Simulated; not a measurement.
# Sr2NCl, a composed functional: a self-consistent calculation at fixed positions

Program: an electronic-structure code (development build), plane waves with its own PAW datasets. The cell is a known structure type with other elements put in, at an estimated volume. It was generated, and needn't be a real material.

## Input

Lengths are in Å, energies in eV and positions fractional. Keys for the starting density, mixing and convergence are left out.

```yaml
crystal:
  lattice:
    - [3.92469, 0.0, 0.0]
    - [-1.962345, 3.398883, 0.0]
    - [0.0, -2.265919, 7.265059]
  atoms:
    - { symbol: Sr, position: [0.2277, 0.4554, 0.6831] }
    - { symbol: Sr, position: [0.7723, 0.5446, 0.3169] }
    - { symbol: "N", position: [0.5, 0.0, 0.5] }
    - { symbol: Cl, position: [0.0, 0.0, 0.0] }
kpoints:
  mp_grid: { grid: [5, 6, 3], shift: [0.5, 0.0, 0.0] }
magnetization:
  spin_polarized: false
scf:
  occupations: { method: gaussian, width: 0.1313 }
  lower_state_search: "off"
hamiltonian:
  pseudopotentials: { kind: paw }
  xc: { exchange: { b88: 0.49, pbe: 0.51 }, correlation: pbesol }
basis:
  ecutwfc: 420
```

## Result

- Free energy: -8591.3670 eV per cell, -2147.8418 eV per atom (its zero depends on the PAW datasets)
- Energy extrapolated to zero smearing: -8591.3670 eV per cell
- Valence electrons: 32
- k-points at the start of the run: 46
- Spin: not polarised

Electrons near each atom are the smooth valence density's integral over a sphere (radii in Å: Sr 1.40, N 1.02, Cl 1.28). The spheres may overlap, only waves up to 11 Å⁻¹ are summed, and the values aren't ionic charges.

| Atom | Electrons |
|---|---|
| Sr 1 | 8.11 |
| Sr 2 | 8.11 |
| N 3 | 4.69 |
| Cl 4 | 6.23 |

Long-wave Fourier components of the smooth valence density, as its integral over the cell times exp(-iG·r), in electrons:

| h k l | d, Å | Re | Im |
|---|---|---|---|
| 0 0 1 | 7.265 | -5.60 | 0.00 |
| 0 0 2 | 3.632 | 1.08 | 0.00 |
| 1 0 0 | 3.358 | 1.60 | 0.00 |
| 1 -1 0 | 3.358 | 1.60 | 0.00 |
| 0 1 -1 | 3.358 | 1.60 | 0.00 |
| 1 0 -1 | 3.245 | -2.04 | 0.00 |
| 1 -1 1 | 3.245 | -2.04 | 0.00 |
| 0 1 0 | 3.245 | -2.04 | 0.00 |
| 0 1 -2 | 2.884 | 14.4 | 0.00 |
| 1 0 1 | 2.884 | 14.4 | 0.00 |
| 1 -1 -1 | 2.884 | 14.4 | 0.00 |
| 0 1 1 | 2.680 | 5.01 | 0.00 |
| 1 0 -2 | 2.680 | 5.01 | 0.00 |
| 1 -1 2 | 2.680 | 5.01 | 0.00 |

This state isn't known to be the ground state.
